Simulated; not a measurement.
# Sn8Ru2Li2, PBE: a self-consistent calculation at fixed positions

Program: an electronic-structure code (development build), plane waves with its own PAW datasets. The cell is strained, with displaced atoms. It was generated, and needn't be a real material.

## Input

Lengths are in Å, energies in eV and positions fractional. Keys for the starting density, mixing and convergence are left out.

```yaml
crystal:
  lattice:
    - [0.047845, 6.631878, 0.001539]
    - [6.644834, 0.047845, -0.033151]
    - [3.374281, 3.338564, -5.617473]
  atoms:
    - { symbol: Sn, position: [0.696446, 0.515914, 0.288895] }
    - { symbol: Sn, position: [0.527941, 0.014046, 0.287637] }
    - { symbol: Sn, position: [0.029727, 0.201893, 0.266076] }
    - { symbol: Sn, position: [0.205819, 0.694538, 0.277953] }
    - { symbol: Sn, position: [0.804157, 0.287175, 0.721651] }
    - { symbol: Sn, position: [0.97818, 0.794695, 0.728531] }
    - { symbol: Sn, position: [0.474062, 0.971881, 0.729139] }
    - { symbol: Sn, position: [0.301101, 0.470894, 0.728034] }
    - { symbol: Ru, position: [0.246431, 0.249885, 0.505442] }
    - { symbol: Ru, position: [0.756312, 0.76232, 0.489649] }
    - { symbol: Li, position: [0.000693, 0.001074, 0.999258] }
    - { symbol: Li, position: [0.501364, 0.5055, 0.990901] }
kpoints:
  mp_grid: { grid: [3, 3, 3], shift: [0.5, 0.0, 0.0] }
magnetization:
  spin_polarized: false
scf:
  occupations: { method: fermi_dirac }
  lower_state_search: "off"
hamiltonian:
  pseudopotentials: { kind: paw }
  xc: pbe
basis:
  ecutwfc: 420
```

## Result

- Free energy: -60363.2041 eV per cell, -5030.2670 eV per atom (its zero depends on the PAW datasets)
- Energy extrapolated to zero smearing: -60363.1352 eV per cell
- Valence electrons: 150
- k-points at the start of the run: 14
- Spin: not polarised

Electrons near each atom are the smooth valence density's integral over a sphere (radii in Å: Sn 1.40, Ru 1.40, Li 1.40). The spheres may overlap, only waves up to 11 Å⁻¹ are summed, and the values aren't ionic charges.

| Atom | Electrons |
|---|---|
| Sn 1 | 12.30 |
| Sn 2 | 12.32 |
| Sn 3 | 12.30 |
| Sn 4 | 12.30 |
| Sn 5 | 12.30 |
| Sn 6 | 12.28 |
| Sn 7 | 12.31 |
| Sn 8 | 12.31 |
| Ru 9 | 15.24 |
| Ru 10 | 15.24 |
| Li 11 | 2.90 |
| Li 12 | 2.84 |

Long-wave Fourier components of the smooth valence density, as its integral over the cell times exp(-iG·r), in electrons:

| h k l | d, Å | Re | Im |
|---|---|---|---|
| 0 1 1 | 5.740 | 0.83 | 0.63 |
| 1 0 0 | 5.708 | 0.44 | -0.70 |
| 1 0 1 | 5.705 | 2.10 | -0.90 |
| 0 1 0 | 5.690 | 1.14 | -0.21 |
| 0 0 1 | 5.601 | -38.0 | 0.14 |
| 1 1 1 | 4.728 | 6.12 | -0.68 |
| 1 -1 0 | 4.660 | 6.52 | 3.18 |
| 1 1 2 | 3.625 | -16.3 | -1.17 |
| 1 1 0 | 3.601 | -14.8 | 0.81 |
| 1 -1 -1 | 3.595 | -14.8 | 0.49 |
| 1 -1 1 | 3.570 | -13.4 | -0.26 |
| 0 2 1 | 3.322 | -5.39 | -2.98 |
| 2 0 1 | 3.316 | -6.58 | 1.63 |
| 0 1 2 | 3.269 | -3.52 | -0.30 |

This state isn't known to be the ground state.
